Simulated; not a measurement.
# Cr7S16Li8, PBE: a self-consistent calculation at fixed positions

Program: an electronic-structure code (development build), plane waves with its own PAW datasets. The cell is a crystal's, with a point defect. It was generated, and needn't be a real material.

## Input

Lengths are in Å, energies in eV and positions fractional. Keys for the starting density, mixing and convergence are left out.

```yaml
crystal:
  lattice:
    - [5.018162, 2.852457, 0.008652]
    - [-6.79303, 11.586752, -0.104033]
    - [1.69014, 2.839689, 5.913038]
  atoms:
    - { symbol: Cr, position: [0.050197, 0.000395, 0.97023] }
    - { symbol: Cr, position: [0.05073, 0.264398, 0.973685] }
    - { symbol: Cr, position: [0.98803, 0.479505, 0.01527] }
    - { symbol: Cr, position: [0.957466, 0.73496, 0.000498] }
    - { symbol: Cr, position: [0.539368, 0.879253, 0.978668] }
    - { symbol: Cr, position: [0.518507, 0.124741, 0.968698] }
    - { symbol: Cr, position: [0.49001, 0.375111, 0.017307] }
    - { symbol: S, position: [0.031191, 0.120491, 0.180416] }
    - { symbol: S, position: [0.034305, 0.35712, 0.236441] }
    - { symbol: S, position: [0.08804, 0.605718, 0.186681] }
    - { symbol: S, position: [0.094562, 0.814245, 0.190711] }
    - { symbol: S, position: [0.583112, 0.726466, 0.211824] }
    - { symbol: S, position: [0.582523, 0.974282, 0.20801] }
    - { symbol: S, position: [0.548532, 0.214992, 0.214702] }
    - { symbol: S, position: [0.536333, 0.475863, 0.234235] }
    - { symbol: S, position: [0.453921, 0.536766, 0.776103] }
    - { symbol: S, position: [0.460613, 0.762368, 0.816509] }
    - { symbol: S, position: [0.47296, 0.008071, 0.745888] }
    - { symbol: S, position: [0.42149, 0.271461, 0.77123] }
    - { symbol: S, position: [0.90819, 0.143857, 0.790512] }
    - { symbol: S, position: [0.973559, 0.401118, 0.788148] }
    - { symbol: S, position: [0.958927, 0.663815, 0.73104] }
    - { symbol: S, position: [0.943341, 0.885403, 0.787853] }
    - { symbol: Li, position: [0.256999, 0.316044, 0.498938] }
    - { symbol: Li, position: [0.22255, 0.551486, 0.503033] }
    - { symbol: Li, position: [0.227571, 0.787284, 0.531297] }
    - { symbol: Li, position: [0.231137, 0.065304, 0.479098] }
    - { symbol: Li, position: [0.749879, 0.925227, 0.561515] }
    - { symbol: Li, position: [0.740962, 0.157574, 0.492916] }
    - { symbol: Li, position: [0.754116, 0.434285, 0.518262] }
    - { symbol: Li, position: [0.734509, 0.661443, 0.516453] }
kpoints:
  mp_grid: { grid: [4, 2, 3], shift: [0.0, 0.5, 0.5] }
magnetization:
  spin_polarized: false
scf:
  occupations: { method: methfessel_paxton, width: 0.0316 }
  lower_state_search: "off"
hamiltonian:
  pseudopotentials: { kind: paw }
  xc: pbe
total_charge: -1
basis:
  ecutwfc: 420
```

## Result

- Free energy: -39722.6436 eV per cell, -1281.3756 eV per atom (its zero depends on the PAW datasets)
- Energy extrapolated to zero smearing: -39722.6438 eV per cell
- Valence electrons: 219
- k-points at the start of the run: 12
- Spin: not polarised

Electrons near each atom are the smooth valence density's integral over a sphere (radii in Å: Cr 1.40, S 1.32, Li 1.40). The spheres may overlap, only waves up to 11 Å⁻¹ are summed, and the values aren't ionic charges.

| Atom | Electrons |
|---|---|
| Cr 1 | 13.60 |
| Cr 2 | 14.50 |
| Cr 3 | 14.04 |
| Cr 4 | 14.42 |
| Cr 5 | 14.21 |
| Cr 6 | 13.96 |
| Cr 7 | 13.52 |
| S 8 | 5.65 |
| S 9 | 5.67 |
| S 10 | 5.41 |
| S 11 | 5.46 |
| S 12 | 5.60 |
| S 13 | 5.43 |
| S 14 | 5.47 |
| S 15 | 5.40 |
| S 16 | 5.35 |
| S 17 | 5.37 |
| S 18 | 5.66 |
| S 19 | 5.77 |
| S 20 | 5.67 |
| S 21 | 5.77 |
| S 22 | 5.47 |
| S 23 | 5.73 |
| Li 24 | 2.98 |
| Li 25 | 2.97 |
| Li 26 | 3.23 |
| Li 27 | 2.76 |
| Li 28 | 3.34 |
| Li 29 | 3.09 |
| Li 30 | 2.87 |
| Li 31 | 3.18 |

Long-wave Fourier components of the smooth valence density, as its integral over the cell times exp(-iG·r), in electrons:

| h k l | d, Å | Re | Im |
|---|---|---|---|
| 0 1 0 | 12.972 | 5.63 | -9.05 |
| 0 2 0 | 6.486 | -2.86 | 12.4 |
| 0 1 1 | 6.006 | 7.71 | -0.18 |
| 0 0 1 | 5.921 | 82.6 | 8.18 |
| 1 0 1 | 5.194 | 10.9 | 0.36 |
| 1 0 0 | 5.183 | 10.8 | 1.06 |
| 0 2 1 | 5.076 | -2.57 | 15.9 |
| 1 -1 0 | 5.035 | -4.56 | -3.47 |
| 1 1 1 | 5.000 | -15.2 | 2.75 |
| 0 1 -1 | 4.926 | 9.08 | -16.8 |
| 1 -1 1 | 4.662 | -4.94 | -2.67 |
| 1 1 0 | 4.617 | -19.3 | 10.6 |
| 0 3 0 | 4.324 | -1.61 | -16.1 |
| 1 -2 0 | 4.322 | -4.85 | 8.34 |

This state isn't known to be the ground state.
